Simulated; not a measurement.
# SnTl2Li6, a composed functional: a self-consistent calculation at fixed positions

Program: an electronic-structure code (development build), plane waves with its own PAW datasets. The cell is a known structure type with other elements put in, then strained and with its atoms displaced. It was generated, and needn't be a real material.

## Input

Lengths are in Å, energies in eV and positions fractional. Keys for the starting density, mixing and convergence are left out.

```yaml
crystal:
  lattice:
    - [0.176938, 4.36803, 4.210587]
    - [4.463062, -0.017257, 4.404783]
    - [4.378316, 4.47748, 0.067489]
  atoms:
    - { symbol: Sn, position: [0.006103, 0.998788, 0.005349] }
    - { symbol: Tl, position: [0.238182, 0.254335, 0.25581] }
    - { symbol: Tl, position: [0.752582, 0.757641, 0.749244] }
    - { symbol: Li, position: [0.75406, 0.245097, 0.240617] }
    - { symbol: Li, position: [0.244893, 0.7646, 0.232658] }
    - { symbol: Li, position: [0.245183, 0.757844, 0.749554] }
    - { symbol: Li, position: [0.755007, 0.244008, 0.755752] }
    - { symbol: Li, position: [0.236686, 0.23987, 0.753906] }
    - { symbol: Li, position: [0.763851, 0.760559, 0.241054] }
kpoints:
  mp_grid: { grid: [2, 2, 2], shift: [0, 0, 0] }
magnetization:
  spin_polarized: false
scf:
  occupations: { method: gaussian, width: 0.0156 }
hamiltonian:
  pseudopotentials: { kind: paw }
  xc: { preset: r2scan0, exx: 0.236 }
basis:
  ecutwfc: 500
```

## Result

The hybrid ran on the mesh above. Its free energy and density were then corrected to a 4×4×4 mesh, by adding the change that an r2SCAN run showed between the two meshes.

- Free energy: -30177.8587 eV per cell, -3353.0954 eV per atom (its zero depends on the PAW datasets)
- Valence electrons: 58
- k-points at the start of the run: 8
- Spin: not polarised

Electrons near each atom are the smooth valence density's integral over a sphere (radii in Å: Sn 1.40, Tl 1.40, Li 1.40). The spheres may overlap, only waves up to 11 Å⁻¹ are summed, and the values aren't ionic charges.

| Atom | Electrons |
|---|---|
| Sn 1 | 12.89 |
| Tl 2 | 11.28 |
| Tl 3 | 11.28 |
| Li 4 | 3.17 |
| Li 5 | 3.20 |
| Li 6 | 3.05 |
| Li 7 | 2.97 |
| Li 8 | 3.29 |
| Li 9 | 3.22 |

Long-wave Fourier components of the smooth valence density, as its integral over the cell times exp(-iG·r), in electrons:

| h k l | d, Å | Re | Im |
|---|---|---|---|
| 0 1 0 | 5.132 | 12.5 | 0.06 |
| 1 1 1 | 5.104 | 11.6 | -0.70 |
| 0 0 1 | 4.993 | 11.7 | -0.35 |
| 1 0 0 | 4.829 | 12.9 | -0.40 |
| 1 0 1 | 4.429 | -3.70 | -0.98 |
| 0 1 1 | 4.325 | -3.61 | 0.74 |
| 1 1 0 | 4.267 | -3.50 | -0.31 |
| 1 2 1 | 3.135 | 19.2 | -1.55 |
| 1 1 2 | 3.130 | 19.2 | -1.70 |
| 0 1 -1 | 3.120 | 19.2 | 0.19 |
| 1 -1 0 | 3.061 | 18.7 | 0.40 |
| 2 1 1 | 3.028 | 18.5 | -0.78 |
| 1 0 -1 | 2.949 | 18.0 | 0.60 |
| 1 0 2 | 2.679 | 6.63 | -0.83 |

This state isn't known to be the ground state.
